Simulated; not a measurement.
# Be2Ni2, PBE with spin-orbit coupling: a self-consistent calculation at fixed positions

Program: an electronic-structure code (development build), plane waves with its own PAW datasets. The cell is a known structure type with other elements put in, at an estimated volume. It was generated, and needn't be a real material.

## Input

Lengths are in Å, energies in eV and positions fractional. Keys for the starting density, mixing and convergence are left out.

```yaml
crystal:
  lattice:
    - [2.600277, 0.0, 0.0]
    - [0.0, 5.200554, 0.0]
    - [0.0, 0.0, 2.600277]
  atoms:
    - { symbol: Be, position: [0.0, 0.0, 0.0] }
    - { symbol: Ni, position: [0.5, 0.25, 0.5], spin: 1.11, spin_axis: [0.54516, -0.29572, 0.78444] }
    - { symbol: Be, position: [0.0, 0.5, 0.0] }
    - { symbol: Ni, position: [0.5, 0.75, 0.5], spin: 1.11, spin_axis: [-0.82361, -0.01434, 0.56697] }
kpoints:
  mp_grid: { grid: [7, 4, 7], shift: [0.5, 0.5, 0.5] }
magnetization:
  noncollinear: true
  spin_orbit: true
scf:
  occupations: { method: fermi_dirac }
hamiltonian:
  pseudopotentials: { kind: paw_fr }
  xc: pbe
basis:
  ecutwfc: 420
```

## Result

The moments were held by a constraint that the input above leaves out: spin_locking {"lock_directions": true}.

- Free energy: -11867.4781 eV per cell, -2966.8695 eV per atom (its zero depends on the PAW datasets)
- Energy extrapolated to zero smearing: -11867.4470 eV per cell
- Valence electrons: 40
- k-points at the start of the run: 98
- Spin: spinor wavefunctions, with every site's spin moment under 0.01 μB

Electrons near each atom are the smooth valence density's integral over a sphere (radii in Å: Be 1.31, Ni 1.38). The spheres may overlap, only waves up to 11 Å⁻¹ are summed, and the values aren't ionic charges.

| Atom | Electrons |
|---|---|
| Be 1 | 2.55 |
| Ni 2 | 18.14 |
| Be 3 | 2.55 |
| Ni 4 | 18.14 |

Long-wave Fourier components of the smooth valence density, as its integral over the cell times exp(-iG·r), in electrons:

| h k l | d, Å | Re | Im |
|---|---|---|---|
| 0 0 1 | 2.600 | -24.4 | 0.00 |
| 0 2 0 | 2.600 | -24.4 | 0.00 |
| 1 0 0 | 2.600 | -24.4 | 0.00 |
| 0 2 1 | 1.839 | 19.3 | 0.00 |
| 0 2 -1 | 1.839 | 19.3 | 0.00 |
| 1 0 1 | 1.839 | 19.3 | 0.00 |
| 1 0 -1 | 1.839 | 19.3 | 0.00 |
| 1 2 0 | 1.839 | 19.3 | 0.00 |
| 1 -2 0 | 1.839 | 19.3 | 0.00 |
| 1 2 1 | 1.501 | -15.8 | 0.00 |
| 1 2 -1 | 1.501 | -15.8 | 0.00 |
| 1 -2 1 | 1.501 | -15.8 | 0.00 |
| 1 -2 -1 | 1.501 | -15.8 | 0.00 |
| 0 0 2 | 1.300 | 12.7 | 0.00 |
